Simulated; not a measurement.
# Sc3SnB, a composed functional: a self-consistent calculation at fixed positions

Program: an electronic-structure code (development build), plane waves with its own PAW datasets. The cell matches entry 1511324 of the Crystallography Open Database, at 1.031 times its volume per atom.

## Input

Lengths are in Å, energies in eV and positions fractional. Keys for the starting density, mixing and convergence are left out.

```yaml
crystal:
  lattice:
    - [4.617588, 0.0, 0.0]
    - [0.0, 4.617588, 0.0]
    - [0.0, 0.0, 4.617588]
  atoms:
    - { symbol: Sc, position: [0.0, 0.5, 0.5] }
    - { symbol: Sc, position: [0.5, 0.0, 0.5] }
    - { symbol: Sc, position: [0.5, 0.5, 0.0] }
    - { symbol: Sn, position: [0.0, 0.0, 0.0] }
    - { symbol: B, position: [0.5, 0.5, 0.5] }
kpoints:
  mp_grid: { grid: [2, 2, 2], shift: [0, 0, 0] }
magnetization:
  spin_polarized: false
scf:
  occupations: { method: cold, width: 0.0241 }
hamiltonian:
  pseudopotentials: { kind: paw }
  xc: { exchange: pbe, correlation: pbe, exx: { coeff: 0.077 } }
basis:
  ecutwfc: 420
```

## Result

The hybrid ran on the mesh above. Its free energy and density were then corrected to a 4×4×4 mesh, by adding the change that a PBE run showed between the two meshes.

- Free energy: -12592.0600 eV per cell, -2518.4120 eV per atom (its zero depends on the PAW datasets)
- Valence electrons: 50
- k-points at the start of the run: 4
- Spin: not polarised

Electrons near each atom are the smooth valence density's integral over a sphere (radii in Å: Sc 1.40, Sn 1.40, B 1.15). The spheres may overlap, only waves up to 11 Å⁻¹ are summed, and the values aren't ionic charges.

| Atom | Electrons |
|---|---|
| Sc 1 | 9.61 |
| Sc 2 | 9.61 |
| Sc 3 | 9.61 |
| Sn 4 | 12.32 |
| B 5 | 3.01 |

Long-wave Fourier components of the smooth valence density, as its integral over the cell times exp(-iG·r), in electrons:

| h k l | d, Å | Re | Im |
|---|---|---|---|
| 0 0 1 | 4.618 | 0.10 | 0.00 |
| 0 1 0 | 4.618 | 0.10 | 0.00 |
| 1 0 0 | 4.618 | 0.10 | 0.00 |
| 0 1 1 | 3.265 | 3.86 | 0.00 |
| 0 1 -1 | 3.265 | 3.86 | 0.00 |
| 1 0 1 | 3.265 | 3.86 | 0.00 |
| 1 0 -1 | 3.265 | 3.86 | 0.00 |
| 1 1 0 | 3.265 | 3.86 | 0.00 |
| 1 -1 0 | 3.265 | 3.86 | 0.00 |
| 1 1 1 | 2.666 | 23.0 | 0.00 |
| 1 1 -1 | 2.666 | 23.0 | 0.00 |
| 1 -1 1 | 2.666 | 23.0 | 0.00 |
| 1 -1 -1 | 2.666 | 23.0 | 0.00 |
| 0 0 2 | 2.309 | 21.6 | 0.00 |

This state isn't known to be the ground state.
